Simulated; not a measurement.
# Se4Lu2Rb2Pt2S4, r2SCAN: a self-consistent calculation at fixed positions

Program: an electronic-structure code (development build), plane waves with its own PAW datasets. The cell is a stack of two films. It was generated, and needn't be a real material.

## Input

Lengths are in Å, energies in eV and positions fractional. Keys for the starting density, mixing and convergence are left out.

```yaml
crystal:
  lattice:
    - [3.726021, 0.003149, -0.001587]
    - [-1.860283, 3.211891, 0.013376]
    - [-0.011289, 0.103383, 26.579988]
  atoms:
    - { symbol: Se, position: [0.065368, 0.421621, 0.185714] }
    - { symbol: Se, position: [0.753327, 0.817913, 0.517984] }
    - { symbol: Se, position: [0.722744, 0.772693, 0.056912] }
    - { symbol: Se, position: [0.3702, 0.095347, 0.385559] }
    - { symbol: Lu, position: [0.43647, 0.109923, 0.115694] }
    - { symbol: Lu, position: [0.038714, 0.44315, 0.452169] }
    - { symbol: Rb, position: [0.718958, 0.780329, 0.28076] }
    - { symbol: Rb, position: [0.371143, 0.145965, 0.626529] }
    - { symbol: Pt, position: [0.170881, 0.670407, 0.770877] }
    - { symbol: Pt, position: [0.138692, 0.613839, 0.910169] }
    - { symbol: S, position: [0.528156, 0.314931, 0.797078] }
    - { symbol: S, position: [0.554272, 0.348597, 0.947113] }
    - { symbol: S, position: [0.853155, 0.016869, 0.713486] }
    - { symbol: S, position: [0.889791, 0.984049, 0.875426] }
kpoints:
  mp_grid: { grid: [6, 6, 1], shift: [0.0, 0.0, 0.5] }
magnetization:
  spin_polarized: false
scf:
  occupations: { method: fermi_dirac, width: 0.1431 }
  lower_state_search: "off"
hamiltonian:
  pseudopotentials: { kind: paw }
  xc: r2scan
basis:
  ecutwfc: 500
```

## Result

- Free energy: -86665.1457 eV per cell, -6190.3675 eV per atom (its zero depends on the PAW datasets)
- Energy extrapolated to zero smearing: -86665.0031 eV per cell
- Valence electrons: 192
- k-points at the start of the run: 20
- Spin: not polarised

Electrons near each atom are the smooth valence density's integral over a sphere (radii in Å: Se 1.40, Lu 1.40, Rb 1.40, Pt 1.40, S 1.32). The spheres may overlap, only waves up to 11 Å⁻¹ are summed, and the values aren't ionic charges.

| Atom | Electrons |
|---|---|
| Se 1 | 15.16 |
| Se 2 | 15.21 |
| Se 3 | 15.22 |
| Se 4 | 15.19 |
| Lu 5 | 22.99 |
| Lu 6 | 22.91 |
| Rb 7 | 7.48 |
| Rb 8 | 7.50 |
| Pt 9 | 17.30 |
| Pt 10 | 17.58 |
| S 11 | 5.78 |
| S 12 | 5.60 |
| S 13 | 5.31 |
| S 14 | 5.68 |

Long-wave Fourier components of the smooth valence density, as its integral over the cell times exp(-iG·r), in electrons:

| h k l | d, Å | Re | Im |
|---|---|---|---|
| 0 0 1 | 26.579 | 7.94 | -10.3 |
| 0 0 2 | 13.290 | 18.5 | 4.97 |
| 0 0 3 | 8.860 | -41.1 | -39.6 |
| 0 0 4 | 6.645 | -10.6 | 17.3 |
| 0 0 5 | 5.316 | -19.5 | 6.46 |
| 0 0 6 | 4.430 | -30.7 | 15.6 |
| 0 0 7 | 3.797 | -27.2 | -14.5 |
| 0 0 8 | 3.322 | 2.82 | -23.3 |
| 1 0 0 | 3.226 | 9.09 | -13.5 |
| 1 -1 0 | 3.221 | -23.1 | -2.42 |
| 0 1 0 | 3.213 | -4.76 | 5.73 |
| 1 0 1 | 3.204 | -9.65 | 6.81 |
| 1 0 -1 | 3.201 | -18.0 | -12.6 |
| 1 -1 -1 | 3.200 | -1.88 | -7.02 |

This state isn't known to be the ground state.
